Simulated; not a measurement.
# HgAg2I4, PBE: a self-consistent calculation at fixed positions

Program: an electronic-structure code (development build), plane waves with its own PAW datasets. The cell is strained, with displaced atoms. It was generated, and needn't be a real material.

## Input

Lengths are in Å, energies in eV and positions fractional. Keys for the starting density, mixing and convergence are left out.

```yaml
crystal:
  lattice:
    - [-0.105416, 6.230327, 0.091892]
    - [6.468744, -0.105416, 0.038008]
    - [3.143659, 2.97057, -6.424516]
  atoms:
    - { symbol: Hg, position: [0.021878, 0.003448, 0.983259] }
    - { symbol: Ag, position: [0.485529, 0.492536, 0.000885] }
    - { symbol: I, position: [0.330679, 0.365928, 0.753216] }
    - { symbol: I, position: [0.630391, 0.081772, 0.257662] }
    - { symbol: I, position: [0.947309, 0.915908, 0.655534] }
    - { symbol: I, position: [0.195197, 0.603021, 0.280018] }
    - { symbol: Ag, position: [0.772282, 0.319855, 0.496519] }
kpoints:
  mp_grid: { grid: [3, 3, 3], shift: [0.5, 0.0, 0.5] }
magnetization:
  spin_polarized: false
scf:
  occupations: { method: fermi_dirac }
  lower_state_search: "off"
hamiltonian:
  pseudopotentials: { kind: paw }
  xc: pbe
basis:
  ecutwfc: 420
```

## Result

- Free energy: -59047.1402 eV per cell, -8435.3057 eV per atom (its zero depends on the PAW datasets)
- Energy extrapolated to zero smearing: -59047.1401 eV per cell
- Valence electrons: 126
- k-points at the start of the run: 14
- Spin: not polarised

Electrons near each atom are the smooth valence density's integral over a sphere (radii in Å: Hg 1.40, Ag 1.40, I 1.40). The spheres may overlap, only waves up to 11 Å⁻¹ are summed, and the values aren't ionic charges.

| Atom | Electrons |
|---|---|
| Hg 1 | 18.57 |
| Ag 2 | 17.96 |
| I 3 | 15.17 |
| I 4 | 15.06 |
| I 5 | 15.05 |
| I 6 | 15.12 |
| Ag 7 | 17.97 |

Long-wave Fourier components of the smooth valence density, as its integral over the cell times exp(-iG·r), in electrons:

| h k l | d, Å | Re | Im |
|---|---|---|---|
| 0 0 1 | 6.487 | 6.10 | -0.92 |
| 0 1 0 | 5.816 | -2.61 | -18.2 |
| 0 1 1 | 5.758 | 7.75 | 9.99 |
| 1 0 0 | 5.678 | 4.43 | 1.75 |
| 1 0 1 | 5.550 | -3.80 | -9.99 |
| 1 -1 0 | 4.562 | 18.6 | 5.82 |
| 1 1 1 | 4.412 | 16.8 | 3.21 |
| 1 -1 -1 | 3.754 | 29.3 | -41.1 |
| 1 -1 1 | 3.709 | 47.8 | 47.1 |
| 1 1 0 | 3.699 | 45.0 | 34.7 |
| 0 1 -1 | 3.616 | -3.26 | 5.96 |
| 1 0 -1 | 3.602 | -14.0 | -27.0 |
| 1 1 2 | 3.599 | 43.4 | -46.7 |
| 0 1 2 | 3.574 | 0.50 | -17.3 |

This state isn't known to be the ground state.
